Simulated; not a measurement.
# Ga2Zn2Na4, r2SCAN: a self-consistent calculation at fixed positions

Program: an electronic-structure code (development build), plane waves with its own PAW datasets. The cell is a known structure type with other elements put in, then strained and with its atoms displaced. It was generated, and needn't be a real material.

## Input

Lengths are in Å, energies in eV and positions fractional. Keys for the starting density, mixing and convergence are left out.

```yaml
crystal:
  lattice:
    - [4.57664, 3.693351, 0.12069]
    - [4.664376, -3.802044, -0.092227]
    - [-0.017031, -0.157833, -5.7709]
  atoms:
    - { symbol: Ga, position: [0.771198, 0.219128, 0.746768] }
    - { symbol: Ga, position: [0.194562, 0.766487, 0.253658] }
    - { symbol: Zn, position: [0.563884, 0.493823, 0.990885] }
    - { symbol: Zn, position: [0.50149, 0.518805, 0.523962] }
    - { symbol: Na, position: [0.300078, 0.025054, 0.746866] }
    - { symbol: Na, position: [0.660272, 0.95971, 0.239491] }
    - { symbol: Na, position: [0.042142, 0.318526, 0.257652] }
    - { symbol: Na, position: [0.976792, 0.680664, 0.743713] }
kpoints:
  mp_grid: { grid: [3, 3, 3], shift: [0.0, 0.0, 0.5] }
magnetization:
  spin_polarized: false
scf:
  occupations: { method: fermi_dirac, width: 0.0674 }
  lower_state_search: "off"
hamiltonian:
  pseudopotentials: { kind: paw }
  xc: r2scan
basis:
  ecutwfc: 500
```

## Result

- Free energy: -20186.1607 eV per cell, -2523.2701 eV per atom (its zero depends on the PAW datasets)
- Energy extrapolated to zero smearing: -20186.1281 eV per cell
- Valence electrons: 86
- k-points at the start of the run: 14
- Spin: not polarised

Electrons near each atom are the smooth valence density's integral over a sphere (radii in Å: Ga 1.40, Zn 1.40, Na 1.40). The spheres may overlap, only waves up to 11 Å⁻¹ are summed, and the values aren't ionic charges.

| Atom | Electrons |
|---|---|
| Ga 1 | 11.98 |
| Ga 2 | 11.84 |
| Zn 3 | 11.12 |
| Zn 4 | 11.18 |
| Na 5 | 8.23 |
| Na 6 | 8.23 |
| Na 7 | 8.23 |
| Na 8 | 8.26 |

Long-wave Fourier components of the smooth valence density, as its integral over the cell times exp(-iG·r), in electrons:

| h k l | d, Å | Re | Im |
|---|---|---|---|
| 0 1 0 | 5.885 | -8.99 | 1.78 |
| 0 0 1 | 5.764 | -0.73 | 2.26 |
| 1 0 0 | 5.750 | -6.13 | 3.14 |
| 1 1 0 | 4.620 | 23.1 | -2.61 |
| 0 1 1 | 4.201 | 10.8 | -2.29 |
| 1 0 -1 | 4.170 | 10.1 | 6.74 |
| 0 1 -1 | 4.039 | -9.87 | -0.42 |
| 1 0 1 | 3.978 | -10.5 | 1.99 |
| 1 -1 0 | 3.743 | -7.47 | -4.21 |
| 1 1 -1 | 3.617 | -2.76 | -6.48 |
| 1 1 1 | 3.592 | 1.20 | 3.05 |
| 1 -1 -1 | 3.222 | -19.8 | -5.67 |
| 1 -1 1 | 3.062 | 18.9 | -2.60 |
| 0 2 0 | 2.942 | 2.88 | -1.73 |

This state isn't known to be the ground state.
